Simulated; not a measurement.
# Se4Sc4, LDA: a self-consistent calculation at fixed positions

Program: an electronic-structure code (development build), plane waves with its own PAW datasets. The cell is a crystal's, with a point defect. It was generated, and needn't be a real material. It carries a charge of +1 e.

## Input

Lengths are in Å, energies in eV and positions fractional. Keys for the starting density, mixing and convergence are left out.

```yaml
crystal:
  lattice:
    - [-2.946215, 2.882757, 5.541475]
    - [2.66621, -2.921893, 5.42104]
    - [2.757523, 2.853636, -0.079785]
  atoms:
    - { symbol: Se, position: [0.256416, 0.265149, 0.01294] }
    - { symbol: Sc, position: [0.219706, 0.74612, 0.483187] }
    - { symbol: Se, position: [0.760036, 0.238196, 0.469688] }
    - { symbol: Se, position: [0.76459, 0.763333, 0.997704] }
    - { symbol: Sc, position: [0.018504, 0.996286, 0.998014] }
    - { symbol: Sc, position: [0.995309, 0.47943, 0.465934] }
    - { symbol: Se, position: [0.503683, 0.967319, 0.536103] }
    - { symbol: Sc, position: [0.494291, 0.499454, 0.04046] }
kpoints:
  mp_grid: { grid: [3, 3, 5], shift: [0.0, 0.0, 0.5] }
magnetization:
  spin_polarized: false
scf:
  occupations: { method: fermi_dirac }
  lower_state_search: "off"
hamiltonian:
  pseudopotentials: { kind: paw }
  xc: lda
total_charge: 1
basis:
  ecutwfc: 420
```

## Result

- Free energy: -29903.8827 eV per cell, -3737.9853 eV per atom (its zero depends on the PAW datasets)
- Energy extrapolated to zero smearing: -29903.7742 eV per cell
- Valence electrons: 107
- k-points at the start of the run: 23
- Spin: not polarised

Electrons near each atom are the smooth valence density's integral over a sphere (radii in Å: Se 1.40, Sc 1.40). The spheres may overlap, only waves up to 11 Å⁻¹ are summed, and the values aren't ionic charges.

| Atom | Electrons |
|---|---|
| Se 1 | 15.02 |
| Sc 2 | 9.73 |
| Se 3 | 15.02 |
| Se 4 | 14.94 |
| Sc 5 | 9.58 |
| Sc 6 | 9.54 |
| Se 7 | 14.76 |
| Sc 8 | 9.47 |

Long-wave Fourier components of the smooth valence density, as the integral over the cell of the density times exp(-iG·r), in electrons:

| h k l | d, Å | Re | Im |
|---|---|---|---|
| 1 0 0 | 6.595 | -1.66 | 4.27 |
| 0 1 0 | 6.399 | 5.57 | -3.06 |
| 1 1 0 | 5.476 | -9.63 | 2.04 |
| 1 -1 0 | 4.033 | 0.39 | 3.91 |
| 0 0 1 | 3.963 | 0.44 | -4.76 |
| 0 1 -1 | 3.451 | -1.65 | -2.53 |
| 1 0 1 | 3.402 | 3.73 | -8.78 |
| 1 0 -1 | 3.392 | 3.14 | -3.80 |
| 2 1 0 | 3.366 | 6.91 | 4.20 |
| 2 0 0 | 3.297 | -9.06 | 0.96 |
| 0 1 1 | 3.294 | -8.31 | 9.05 |
| 1 2 0 | 3.287 | -5.08 | -7.94 |
| 1 1 -1 | 3.276 | -10.4 | 9.70 |
| 0 2 0 | 3.200 | -10.3 | 8.75 |

This state isn't known to be the ground state.
